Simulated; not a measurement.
# Zn2AuCuB, PBE: a self-consistent calculation at fixed positions

Program: an electronic-structure code (development build), plane waves with its own PAW datasets. The cell is a crystal's, with a point defect. It was generated, and needn't be a real material.

## Input

Lengths are in Å, energies in eV and positions fractional. Keys for the starting density, mixing and convergence are left out.

```yaml
crystal:
  lattice:
    - [0.068207, 3.334708, 3.339796]
    - [3.246174, 0.062132, 3.345871]
    - [3.222962, 3.317571, 0.085344]
  atoms:
    - { symbol: Zn, position: [0.23249, 0.277163, 0.24434] }
    - { symbol: Zn, position: [0.750551, 0.750262, 0.732905] }
    - { symbol: Au, position: [8.2e-05, 0.005654, 0.991648] }
    - { symbol: Cu, position: [0.500553, 0.501059, 0.494827] }
    - { symbol: B, position: [0.938549, 0.061859, 0.546332] }
kpoints:
  mp_grid: { grid: [5, 5, 5], shift: [0.5, 0.0, 0.0] }
magnetization:
  spin_polarized: false
scf:
  occupations: { method: methfessel_paxton, width: 0.2048 }
  lower_state_search: "off"
hamiltonian:
  pseudopotentials: { kind: paw }
  xc: pbe
basis:
  ecutwfc: 420
```

## Result

- Free energy: -26564.8509 eV per cell, -5312.9702 eV per atom (its zero depends on the PAW datasets)
- Energy extrapolated to zero smearing: -26564.8510 eV per cell
- Valence electrons: 65
- k-points at the start of the run: 63
- Spin: not polarised

Electrons near each atom are the smooth valence density's integral over a sphere (radii in Å: Zn 1.40, Au 1.40, Cu 1.40, B 1.15). The spheres may overlap, only waves up to 11 Å⁻¹ are summed, and the values aren't ionic charges.

| Atom | Electrons |
|---|---|
| Zn 1 | 11.69 |
| Zn 2 | 11.67 |
| Au 3 | 17.96 |
| Cu 4 | 18.46 |
| B 5 | 3.66 |

Long-wave Fourier components of the smooth valence density, as its integral over the cell times exp(-iG·r), in electrons:

| h k l | d, Å | Re | Im |
|---|---|---|---|
| 1 1 1 | 3.852 | -2.70 | 0.48 |
| 0 1 0 | 3.757 | -1.86 | -0.99 |
| 1 0 0 | 3.745 | 0.76 | 0.84 |
| 0 0 1 | 3.721 | -4.62 | 0.70 |
| 1 1 0 | 3.299 | 11.8 | -0.03 |
| 1 0 1 | 3.294 | 8.58 | -1.29 |
| 0 1 1 | 3.199 | 8.77 | 1.93 |
| 2 1 1 | 2.359 | 35.2 | 1.62 |
| 1 2 1 | 2.329 | 34.9 | -0.07 |
| 1 1 2 | 2.311 | 36.1 | 2.39 |
| 0 1 -1 | 2.304 | 34.4 | -3.38 |
| 1 -1 0 | 2.280 | 35.4 | 2.80 |
| 1 0 -1 | 2.265 | 34.2 | -1.66 |
| 2 2 1 | 2.015 | -5.78 | -0.12 |

This state isn't known to be the ground state.
